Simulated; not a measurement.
# Sc2Cd6C2H4Cl2F2, a composed functional: a self-consistent calculation at fixed positions

Program: an electronic-structure code (development build), plane waves with its own PAW datasets. The cell is a stack of two films. It was generated, and needn't be a real material.

## Input

Lengths are in Å, energies in eV and positions fractional. Keys for the starting density, mixing and convergence are left out.

```yaml
crystal:
  lattice:
    - [6.671, 0.015493, 0.063357]
    - [0.010647, 4.414465, -0.007292]
    - [0.10664, -0.017861, 10.967457]
  atoms:
    - { symbol: Sc, position: [0.998803, 0.240829, 0.040975] }
    - { symbol: Sc, position: [0.491406, 0.743771, 0.214432] }
    - { symbol: Cd, position: [0.752418, 0.234045, 0.313309] }
    - { symbol: Cd, position: [0.752749, 0.71542, 0.475129] }
    - { symbol: Cd, position: [0.489593, 0.22451, 0.037393] }
    - { symbol: Cd, position: [0.241972, 0.723765, 0.465613] }
    - { symbol: Cd, position: [0.246832, 0.204296, 0.314834] }
    - { symbol: Cd, position: [0.980276, 0.715742, 0.214155] }
    - { symbol: C, position: [0.089512, 0.092346, 0.710514] }
    - { symbol: C, position: [0.651807, 0.603003, 0.828708] }
    - { symbol: H, position: [0.071334, 0.816854, 0.680985] }
    - { symbol: H, position: [0.654391, 0.341811, 0.856523] }
    - { symbol: H, position: [0.120737, 0.129995, 0.79664] }
    - { symbol: H, position: [0.616316, 0.618836, 0.734397] }
    - { symbol: Cl, position: [0.311529, 0.23973, 0.635231] }
    - { symbol: Cl, position: [0.431037, 0.71702, 0.914909] }
    - { symbol: F, position: [0.930402, 0.275479, 0.675308] }
    - { symbol: F, position: [0.78008, 0.792587, 0.874764] }
kpoints:
  mp_grid: { grid: [3, 4, 2], shift: [0.5, 0.0, 0.5] }
magnetization:
  spin_polarized: false
scf:
  occupations: { method: fermi_dirac }
  lower_state_search: "off"
hamiltonian:
  pseudopotentials: { kind: paw }
  xc: { exchange: { pbe: 0.87, rpw86: 0.13 }, correlation: pbesol }
basis:
  ecutwfc: 420
```

## Result

- Free energy: -58255.1726 eV per cell, -3236.3985 eV per atom (its zero depends on the PAW datasets)
- Energy extrapolated to zero smearing: -58255.0325 eV per cell
- Valence electrons: 182
- k-points at the start of the run: 12
- Spin: not polarised

Electrons near each atom are the smooth valence density's integral over a sphere (radii in Å: Sc 1.40, Cd 1.40, C 1.06, H 0.66, Cl 1.28, F 0.96). The spheres may overlap, only waves up to 11 Å⁻¹ are summed, and the values aren't ionic charges.

| Atom | Electrons |
|---|---|
| Sc 1 | 9.35 |
| Sc 2 | 9.46 |
| Cd 3 | 18.84 |
| Cd 4 | 18.70 |
| Cd 5 | 18.85 |
| Cd 6 | 18.75 |
| Cd 7 | 18.86 |
| Cd 8 | 18.86 |
| C 9 | 4.60 |
| C 10 | 4.92 |
| H 11 | 0.69 |
| H 12 | 0.78 |
| H 13 | 1.04 |
| H 14 | 0.90 |
| Cl 15 | 6.34 |
| Cl 16 | 6.43 |
| F 17 | 6.79 |
| F 18 | 6.90 |

Long-wave Fourier components of the smooth valence density, as its integral over the cell times exp(-iG·r), in electrons:

| h k l | d, Å | Re | Im |
|---|---|---|---|
| 0 0 1 | 10.966 | -13.4 | -49.1 |
| 1 0 0 | 6.670 | 2.45 | 3.16 |
| 1 0 1 | 5.748 | -16.9 | 1.79 |
| 1 0 -1 | 5.651 | -12.4 | 10.1 |
| 0 0 2 | 5.483 | -1.07 | 16.1 |
| 0 1 0 | 4.414 | -0.71 | -0.08 |
| 1 0 2 | 4.276 | -28.2 | -11.7 |
| 1 0 -2 | 4.196 | -13.2 | 4.38 |
| 0 1 -1 | 4.100 | 7.72 | -20.4 |
| 0 1 1 | 4.090 | 0.82 | -23.2 |
| 1 1 0 | 3.689 | -9.46 | 0.37 |
| 1 -1 0 | 3.673 | 8.39 | -14.3 |
| 0 0 3 | 3.655 | 9.25 | 3.71 |
| 1 1 1 | 3.505 | 11.6 | 11.1 |

This state isn't known to be the ground state.
